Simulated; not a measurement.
# Li2Si2Sm, a composed functional: a self-consistent calculation at fixed positions

Program: an electronic-structure code (development build), plane waves with its own PAW datasets. The cell is a known structure type with other elements put in, at an estimated volume. It was generated, and needn't be a real material.

## Input

Lengths are in Å, energies in eV and positions fractional. Keys for the starting density, mixing and convergence are left out.

```yaml
crystal:
  lattice:
    - [0.0, 4.155497, 0.0]
    - [4.155497, 0.0, 0.0]
    - [2.077748, 2.077748, -4.913782]
  atoms:
    - { symbol: Li, position: [0.75, 0.25, 0.5] }
    - { symbol: Li, position: [0.25, 0.75, 0.5] }
    - { symbol: Si, position: [0.375, 0.375, 0.25] }
    - { symbol: Si, position: [0.625, 0.625, 0.75] }
    - { symbol: Sm, position: [0.0, 0.0, 0.0] }
kpoints:
  mp_grid: { grid: [5, 5, 4], shift: [0.0, 0.0, 0.5] }
magnetization:
  spin_polarized: false
scf:
  occupations: { method: gaussian, width: 0.0213 }
  lower_state_search: "off"
hamiltonian:
  pseudopotentials: { kind: paw }
  xc: { exchange: rpbe, correlation: none }
basis:
  ecutwfc: 420
```

## Result

- Free energy: -9810.3651 eV per cell, -1962.0730 eV per atom (its zero depends on the PAW datasets)
- Energy extrapolated to zero smearing: -9810.3637 eV per cell
- Valence electrons: 30
- k-points at the start of the run: 30
- Spin: not polarised

Electrons near each atom are the smooth valence density's integral over a sphere (radii in Å: Li 1.40, Si 1.40, Sm 1.40). The spheres may overlap, only waves up to 11 Å⁻¹ are summed, and the values aren't ionic charges.

| Atom | Electrons |
|---|---|
| Li 1 | 3.28 |
| Li 2 | 3.28 |
| Si 3 | 3.38 |
| Si 4 | 3.38 |
| Sm 5 | 13.66 |

Long-wave Fourier components of the smooth valence density, as its integral over the cell times exp(-iG·r), in electrons:

| h k l | d, Å | Re | Im |
|---|---|---|---|
| 0 0 1 | 4.914 | 7.38 | 0.00 |
| 0 1 0 | 3.827 | 7.84 | 0.00 |
| 0 1 1 | 3.827 | 7.84 | 0.00 |
| 1 0 0 | 3.827 | 7.84 | 0.00 |
| 1 0 1 | 3.827 | 7.84 | 0.00 |
| 1 1 1 | 2.938 | 6.66 | 0.00 |
| 1 -1 0 | 2.938 | 6.67 | 0.00 |
| 0 1 2 | 2.573 | 8.29 | 0.00 |
| 1 0 -1 | 2.573 | 8.30 | 0.00 |
| 0 1 -1 | 2.573 | 8.30 | 0.00 |
| 1 0 2 | 2.573 | 8.29 | 0.00 |
| 1 1 2 | 2.522 | 10.6 | 0.00 |
| 1 -1 1 | 2.522 | 10.6 | 0.00 |
| 1 -1 -1 | 2.522 | 10.6 | 0.00 |

A later search on this cell and these settings reached a state 22 meV per atom lower, so the state above isn't the ground state.
